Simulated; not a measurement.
# ThAs, HSE06: a self-consistent calculation at fixed positions

Program: an electronic-structure code (development build), plane waves with its own PAW datasets. The cell is a known structure type with other elements put in, then strained and with its atoms displaced. It was generated, and needn't be a real material.

## Input

Lengths are in Å, energies in eV and positions fractional. Keys for the starting density, mixing and convergence are left out.

```yaml
crystal:
  lattice:
    - [0.010416, 3.263909, 3.199894]
    - [3.007275, 0.09888, 3.11143]
    - [2.922896, 3.091066, 0.183259]
  atoms:
    - { symbol: Th, position: [0.002904, 0.969495, 0.023431] }
    - { symbol: As, position: [0.507858, 0.491898, 0.512181] }
kpoints:
  mp_grid: { grid: [3, 3, 3], shift: [0, 0, 0] }
magnetization:
  spin_polarized: false
scf:
  occupations: { method: fermi_dirac, width: 0.0111 }
hamiltonian:
  pseudopotentials: { kind: paw }
  xc: hse06
basis:
  ecutwfc: 420
```

## Result

The hybrid ran on the mesh above. Its free energy and density were then corrected to a 5×5×5 mesh, by adding the change that a PBE run showed between the two meshes.

- Free energy: -18096.1991 eV per cell, -9048.0996 eV per atom (its zero depends on the PAW datasets)
- Valence electrons: 27
- k-points at the start of the run: 14
- Spin: not polarised

Electrons near each atom are the smooth valence density's integral over a sphere (radii in Å: Th 1.40, As 1.40). The spheres may overlap, only waves up to 11 Å⁻¹ are summed, and the values aren't ionic charges.

| Atom | Electrons |
|---|---|
| Th 1 | 8.43 |
| As 2 | 14.28 |

Long-wave Fourier components of the smooth valence density, as its integral over the cell times exp(-iG·r), in electrons:

| h k l | d, Å | Re | Im |
|---|---|---|---|
| 1 1 1 | 3.626 | -6.09 | 1.00 |
| 1 0 0 | 3.607 | -6.13 | 0.47 |
| 0 1 0 | 3.482 | -6.26 | 0.38 |
| 0 0 1 | 3.352 | -6.25 | 0.15 |
| 1 0 1 | 3.118 | 14.3 | -1.97 |
| 1 1 0 | 3.054 | 14.0 | 0.68 |
| 0 1 1 | 2.958 | 13.5 | -0.10 |
| 2 1 1 | 2.285 | 9.86 | -1.00 |
| 1 -1 0 | 2.175 | 9.17 | -1.09 |
| 1 2 1 | 2.161 | 9.11 | 0.12 |
| 1 1 2 | 2.118 | 8.80 | -1.31 |
| 0 1 -1 | 2.092 | 8.62 | 1.37 |
| 1 0 -1 | 2.091 | 8.69 | 0.36 |
| 2 0 1 | 1.923 | -5.82 | 1.03 |

This state isn't known to be the ground state.
